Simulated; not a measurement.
# O6B2Sc2, r2SCANh: a self-consistent calculation at fixed positions

Program: an electronic-structure code (development build), plane waves with its own PAW datasets. The cell matches entry 2018876 of the Crystallography Open Database, at 1.014 times its volume per atom.

## Input

Lengths are in Å, energies in eV and positions fractional. Keys for the starting density, mixing and convergence are left out.

```yaml
crystal:
  lattice:
    - [4.769981, 0.0, 0.0]
    - [-2.38499, 4.130926, 0.0]
    - [-2.38499, 1.376975, 5.110882]
  atoms:
    - { symbol: O, position: [0.96038, 0.75, 0.75] }
    - { symbol: O, position: [0.25, 0.46038, 0.75] }
    - { symbol: O, position: [0.53962, 0.03962, 0.75] }
    - { symbol: O, position: [0.03962, 0.25, 0.25] }
    - { symbol: O, position: [0.75, 0.53962, 0.25] }
    - { symbol: O, position: [0.46038, 0.96038, 0.25] }
    - { symbol: B, position: [0.25, 0.75, 0.75] }
    - { symbol: B, position: [0.75, 0.25, 0.25] }
    - { symbol: Sc, position: [0.0, 0.0, 0.0] }
    - { symbol: Sc, position: [0.5, 0.5, 0.5] }
kpoints:
  mp_grid: { grid: [3, 3, 2], shift: [0, 0, 0] }
magnetization:
  spin_polarized: false
scf:
  occupations: { method: fermi_dirac, width: 0.134 }
hamiltonian:
  pseudopotentials: { kind: paw }
  xc: r2scanh
basis:
  ecutwfc: 500
```

## Result

The hybrid ran on the mesh above. Its free energy and density were then corrected to a 5×5×4 mesh, by adding the change that an r2SCAN run showed between the two meshes.

- Free energy: -8021.6269 eV per cell, -802.1627 eV per atom (its zero depends on the PAW datasets)
- Valence electrons: 64
- k-points at the start of the run: 8
- Spin: not polarised

Electrons near each atom are the smooth valence density's integral over a sphere (radii in Å: O 0.95, B 1.15, Sc 1.40). The spheres may overlap, only waves up to 11 Å⁻¹ are summed, and the values aren't ionic charges.

| Atom | Electrons |
|---|---|
| O 1 | 5.95 |
| O 2 | 5.95 |
| O 3 | 5.95 |
| O 4 | 5.95 |
| O 5 | 5.95 |
| O 6 | 5.95 |
| B 7 | 5.25 |
| B 8 | 5.25 |
| Sc 9 | 9.78 |
| Sc 10 | 9.78 |

Long-wave Fourier components of the smooth valence density, as its integral over the cell times exp(-iG·r), in electrons:

| h k l | d, Å | Re | Im |
|---|---|---|---|
| 1 0 -1 | 3.637 | 6.22 | 0.00 |
| 1 -1 0 | 3.637 | 6.22 | 0.00 |
| 0 1 1 | 3.637 | 6.22 | 0.00 |
| 1 0 1 | 2.810 | 18.2 | 0.00 |
| 0 1 -1 | 2.810 | 18.2 | 0.00 |
| 1 -1 -2 | 2.810 | 18.2 | 0.00 |
| 0 0 2 | 2.555 | -15.4 | 0.00 |
| 2 -1 -1 | 2.385 | 1.01 | 0.00 |
| 1 -2 -1 | 2.385 | 1.01 | 0.00 |
| 1 1 0 | 2.385 | 1.01 | 0.00 |
| 2 -1 0 | 2.161 | 16.5 | 0.00 |
| 2 -1 -2 | 2.161 | -16.5 | 0.00 |
| 1 1 1 | 2.161 | -16.5 | 0.00 |
| 1 -2 0 | 2.161 | -16.5 | 0.00 |

This state isn't known to be the ground state.
